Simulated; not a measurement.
# CaF2Hg3Ti3, PBE +U: a self-consistent calculation at fixed positions

Program: an electronic-structure code (development build), plane waves with its own PAW datasets. The cell is a stack of two films. It was generated, and needn't be a real material.

## Input

Lengths are in Å, energies in eV and positions fractional. Keys for the starting density, mixing and convergence are left out.

```yaml
crystal:
  lattice:
    - [3.477623, -0.013366, -0.000754]
    - [-1.013009, 3.339325, -0.062399]
    - [-0.003, -0.270039, 14.407224]
  atoms:
    - { symbol: Ca, position: [0.133215, 0.826189, 0.151626], spin: 0.0 }
    - { symbol: F, position: [0.550561, 0.54474, 0.219098], spin: 0.0 }
    - { symbol: F, position: [0.893494, 0.18642, 0.097083], spin: 0.0 }
    - { symbol: Hg, position: [0.611037, 0.850472, 0.486032], spin: 0.0 }
    - { symbol: Hg, position: [0.622506, 0.825861, 0.713633], spin: 0.0 }
    - { symbol: Hg, position: [0.638984, 0.910633, 0.954296], spin: 0.0 }
    - { symbol: Ti, position: [0.047503, 0.371467, 0.390528], spin: 1.0 }
    - { symbol: Ti, position: [0.097438, 0.362548, 0.599314], spin: 1.0 }
    - { symbol: Ti, position: [0.118789, 0.402482, 0.819516], spin: 1.0 }
kpoints:
  mp_grid: { grid: [5, 5, 2], shift: [0.0, 0.0, 0.5] }
magnetization:
  spin_polarized: true
scf:
  occupations: { method: gaussian, width: 0.1128 }
hamiltonian:
  pseudopotentials: { kind: paw }
  xc: pbe
  hubbard:
    projectors: all-electron-ortho-atomic
    sites: [{ species: Ti, l: d, u_eff: 1.69 }]
basis:
  ecutwfc: 420
```

## Result

- Free energy: -52368.7776 eV per cell, -5818.7531 eV per atom (its zero depends on the PAW datasets)
- Energy extrapolated to zero smearing: -52368.7696 eV per cell
- Valence electrons: 120
- k-points at the start of the run: 25
- Spin: collinear
- Total spin moment of the cell: about 2.0 μB

Electrons near each atom are the smooth valence density's integral over a sphere (radii in Å: Ca 1.40, F 0.96, Hg 1.40, Ti 1.40). The spheres may overlap, only waves up to 11 Å⁻¹ are summed, and the values aren't ionic charges. The spin moments are the program's own, from other spheres that don't overlap.

| Atom | Electrons | Spin moment, μB |
|---|---|---|
| Ca 1 | 8.93 | 0.00 |
| F 2 | 6.71 | 0.01 |
| F 3 | 6.80 | 0.00 |
| Hg 4 | 19.00 | 0.01 |
| Hg 5 | 18.93 | 0.01 |
| Hg 6 | 18.62 | 0.00 |
| Ti 7 | 10.85 | 1.36 |
| Ti 8 | 10.90 | -1.14 |
| Ti 9 | 10.80 | 1.16 |

Long-wave Fourier components of the smooth valence density, as its integral over the cell times exp(-iG·r), in electrons:

| h k l | d, Å | Re | Im |
|---|---|---|---|
| 0 0 1 | 14.400 | -6.11 | 14.3 |
| 0 0 2 | 7.200 | 8.80 | -3.40 |
| 0 0 3 | 4.800 | -9.13 | -9.28 |
| 0 0 4 | 3.600 | 6.89 | 23.9 |
| 0 1 0 | 3.334 | 8.18 | 15.8 |
| 1 0 0 | 3.324 | -5.96 | 17.1 |
| 0 1 -1 | 3.275 | 15.2 | -5.27 |
| 1 0 -1 | 3.247 | 5.67 | 10.1 |
| 1 0 1 | 3.231 | -4.46 | -4.20 |
| 0 1 1 | 3.221 | 3.73 | 4.70 |
| 0 1 -2 | 3.069 | 14.1 | 3.54 |
| 1 0 -2 | 3.031 | -2.16 | 13.1 |
| 1 0 2 | 3.005 | -4.14 | 7.96 |
| 0 1 2 | 2.983 | 20.0 | -2.28 |

This state isn't known to be the ground state.
